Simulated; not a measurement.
# La2F2Br2, PBE: a self-consistent calculation at fixed positions

Program: an electronic-structure code (development build), plane waves with its own PAW datasets. The cell is a known structure type with other elements put in, at an estimated volume. It was generated, and needn't be a real material.

## Input

Lengths are in Å, energies in eV and positions fractional. Keys for the starting density, mixing and convergence are left out.

```yaml
crystal:
  lattice:
    - [4.321911, 0.0, 0.0]
    - [0.0, 4.321911, 0.0]
    - [0.0, 0.0, 7.222071]
  atoms:
    - { symbol: La, position: [0.0, 0.5, 0.178] }
    - { symbol: La, position: [0.5, 0.0, 0.822] }
    - { symbol: F, position: [0.0, 0.0, 0.0] }
    - { symbol: F, position: [0.5, 0.5, 0.0] }
    - { symbol: Br, position: [0.0, 0.5, 0.635] }
    - { symbol: Br, position: [0.5, 0.0, 0.365] }
kpoints:
  mp_grid: { grid: [4, 4, 3], shift: [0.5, 0.5, 0.0] }
magnetization:
  spin_polarized: false
scf:
  occupations: { method: fermi_dirac }
  lower_state_search: "off"
hamiltonian:
  pseudopotentials: { kind: paw }
  xc: pbe
basis:
  ecutwfc: 420
```

## Result

- Free energy: -19692.5647 eV per cell, -3282.0941 eV per atom (its zero depends on the PAW datasets)
- Energy extrapolated to zero smearing: -19692.4207 eV per cell
- Valence electrons: 50
- k-points at the start of the run: 6
- Spin: not polarised

Electrons near each atom are the smooth valence density's integral over a sphere (radii in Å: La 1.40, F 0.96, Br 1.40). The spheres may overlap, only waves up to 11 Å⁻¹ are summed, and the values aren't ionic charges.

| Atom | Electrons |
|---|---|
| La 1 | 8.24 |
| La 2 | 8.24 |
| F 3 | 6.73 |
| F 4 | 6.73 |
| Br 5 | 6.10 |
| Br 6 | 6.10 |

Long-wave Fourier components of the smooth valence density, as its integral over the cell times exp(-iG·r), in electrons:

| h k l | d, Å | Re | Im |
|---|---|---|---|
| 0 0 1 | 7.222 | 13.2 | 0.00 |
| 0 1 1 | 3.709 | 0.00 | 3.89 |
| 0 1 -1 | 3.709 | 0.00 | -3.89 |
| 1 0 1 | 3.709 | 0.00 | -3.89 |
| 1 0 -1 | 3.709 | 0.00 | 3.89 |
| 0 0 2 | 3.611 | 4.27 | 0.00 |
| 1 1 0 | 3.056 | -3.26 | 0.00 |
| 1 -1 0 | 3.056 | -3.26 | 0.00 |
| 1 1 1 | 2.814 | 10.6 | 0.00 |
| 1 1 -1 | 2.814 | 10.6 | 0.00 |
| 1 -1 1 | 2.814 | 10.6 | 0.00 |
| 1 -1 -1 | 2.814 | 10.6 | 0.00 |
| 0 1 2 | 2.771 | 0.00 | 10.4 |
| 0 1 -2 | 2.771 | 0.00 | -10.4 |

This state isn't known to be the ground state.
